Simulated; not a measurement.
# Ba2WO6Fe, r2SCAN: a self-consistent calculation at fixed positions

Program: an electronic-structure code (development build), plane waves with its own PAW datasets. The cell is disordered. It was generated, and needn't be a real material.

## Input

Lengths are in Å, energies in eV and positions fractional. Keys for the starting density, mixing and convergence are left out.

```yaml
crystal:
  lattice:
    - [5.304885, -1.140199, -0.499368]
    - [0.02547, 6.035202, -1.238183]
    - [-0.269125, -0.783877, 4.765379]
  atoms:
    - { symbol: Ba, position: [0.166358, 0.219819, 0.012884] }
    - { symbol: Ba, position: [0.744287, 0.792454, 0.347515] }
    - { symbol: W, position: [0.244115, 0.692588, 0.590358] }
    - { symbol: O, position: [0.348671, 0.356322, 0.586619] }
    - { symbol: O, position: [0.279976, 0.656152, 0.061837] }
    - { symbol: O, position: [0.638341, 0.394807, 0.881091] }
    - { symbol: O, position: [0.188927, 0.069824, 0.448025] }
    - { symbol: O, position: [0.982867, 0.538722, 0.836163] }
    - { symbol: O, position: [0.844044, 0.255237, 0.604361] }
    - { symbol: Fe, position: [0.624151, 0.041761, 0.951696] }
kpoints:
  mp_grid: { grid: [4, 3, 4], shift: [0.0, 0.0, 0.0] }
magnetization:
  spin_polarized: false
scf:
  occupations: { method: tetrahedron }
  lower_state_search: "off"
hamiltonian:
  pseudopotentials: { kind: paw }
  xc: r2scan
basis:
  ecutwfc: 500
```

## Result

- Free energy: -30202.9163 eV per cell, -3020.2916 eV per atom (its zero depends on the PAW datasets)
- Valence electrons: 86
- k-points at the start of the run: 26
- Spin: not polarised

Electrons near each atom are the smooth valence density's integral over a sphere (radii in Å: Ba 1.40, W 1.40, O 0.95, Fe 1.40). The spheres may overlap, only waves up to 11 Å⁻¹ are summed, and the values aren't ionic charges.

| Atom | Electrons |
|---|---|
| Ba 1 | 7.56 |
| Ba 2 | 7.52 |
| W 3 | 12.14 |
| O 4 | 5.48 |
| O 5 | 5.56 |
| O 6 | 5.43 |
| O 7 | 5.54 |
| O 8 | 5.48 |
| O 9 | 5.46 |
| Fe 10 | 15.35 |

Long-wave Fourier components of the smooth valence density, as its integral over the cell times exp(-iG·r), in electrons:

| h k l | d, Å | Re | Im |
|---|---|---|---|
| 0 1 0 | 5.588 | 1.84 | -2.95 |
| 1 0 0 | 5.258 | -3.89 | -5.80 |
| 0 0 1 | 4.435 | 4.65 | 14.5 |
| 0 1 -1 | 4.397 | -1.70 | 0.52 |
| 1 -1 0 | 4.389 | -13.8 | 9.56 |
| 1 0 -1 | 3.764 | -7.59 | 12.8 |
| 1 1 0 | 3.441 | 0.70 | 10.3 |
| 1 1 -1 | 3.376 | -4.14 | 3.04 |
| 1 -1 1 | 3.371 | -10.2 | -10.5 |
| 1 0 1 | 3.110 | -10.1 | 10.8 |
| 0 1 1 | 2.962 | 10.0 | -9.89 |
| 0 2 -1 | 2.928 | 15.8 | -8.94 |
| 1 -1 -1 | 2.917 | -11.6 | 16.1 |
| 0 2 0 | 2.794 | 0.00 | -10.1 |

This state isn't known to be the ground state.
